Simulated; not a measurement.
# S6P2Tl, r2SCAN: a self-consistent calculation at fixed positions

Program: an electronic-structure code (development build), plane waves with its own PAW datasets. The system is an isolated atom, molecule or cluster in a periodic box.

## Input

Lengths are in Å, energies in eV and positions fractional. Keys for the starting density, mixing and convergence are left out.

```yaml
crystal:
  lattice:
    - [15.290795, 0.0, 0.0]
    - [0.0, 11.503882, 0.0]
    - [0.0, 0.0, 12.513233]
  atoms:
    - { symbol: S, position: [0.421562558, 0.577311321, 0.675178167] }
    - { symbol: P, position: [0.445806418, 0.527794351, 0.531274327] }
    - { symbol: S, position: [0.353731728, 0.485733797, 0.428600975] }
    - { symbol: S, position: [0.549454335, 0.390459463, 0.529398747] }
    - { symbol: S, position: [0.537381383, 0.646678282, 0.461449642] }
    - { symbol: P, position: [0.63552786, 0.511568231, 0.462862567] }
    - { symbol: S, position: [0.734181826, 0.558641286, 0.5678629] }
    - { symbol: S, position: [0.669453579, 0.46965748, 0.324821833] }
    - { symbol: Tl, position: [0.265818174, 0.353321718, 0.639149748] }
kpoints:
  mp_grid: { grid: [1, 1, 1], shift: [0.0, 0.0, 0.0] }
magnetization:
  spin_polarized: false
scf:
  occupations: { method: cold, width: 0.0548 }
  lower_state_search: "off"
hamiltonian:
  pseudopotentials: { kind: paw }
  xc: r2scan
total_charge: -1
basis:
  ecutwfc: 500
```

## Result

- Free energy: -18415.2623 eV per cell, -2046.1403 eV per atom (its zero depends on the PAW datasets)
- Energy extrapolated to zero smearing: -18415.2623 eV per cell
- Valence electrons: 60
- k-points at the start of the run: 1
- Spin: not polarised

Electrons near each atom are the smooth valence density's integral over a sphere (radii in Å: S 1.32, P 1.39, Tl 1.40). The spheres may overlap, only waves up to 11 Å⁻¹ are summed, and the values aren't ionic charges.

| Atom | Electrons |
|---|---|
| S 1 | 5.50 |
| P 2 | 5.58 |
| S 3 | 5.45 |
| S 4 | 5.48 |
| S 5 | 5.48 |
| P 6 | 5.67 |
| S 7 | 5.34 |
| S 8 | 5.60 |
| Tl 9 | 11.08 |

Long-wave Fourier components of the smooth valence density, as its integral over the cell times exp(-iG·r), in electrons:

| h k l | d, Å | Re | Im |
|---|---|---|---|
| 1 0 0 | 15.291 | -32.7 | -3.19 |
| 0 0 1 | 12.513 | -44.4 | 8.66 |
| 0 1 0 | 11.504 | -46.7 | -4.24 |
| 1 0 1 | 9.684 | 37.9 | -0.91 |
| 1 0 -1 | 9.684 | 12.8 | 2.00 |
| 1 1 0 | 9.193 | 16.6 | -2.91 |
| 1 -1 0 | 9.193 | 35.5 | 2.31 |
| 0 1 1 | 8.469 | 38.9 | -2.51 |
| 0 1 -1 | 8.469 | 30.4 | 6.38 |
| 2 0 0 | 7.645 | -6.23 | -0.63 |
| 1 1 1 | 7.409 | -20.9 | -2.94 |
| 1 1 -1 | 7.409 | -5.37 | 8.68 |
| 1 -1 1 | 7.409 | -35.6 | 6.92 |
| 1 -1 -1 | 7.409 | -17.9 | -8.23 |

This state isn't known to be the ground state.
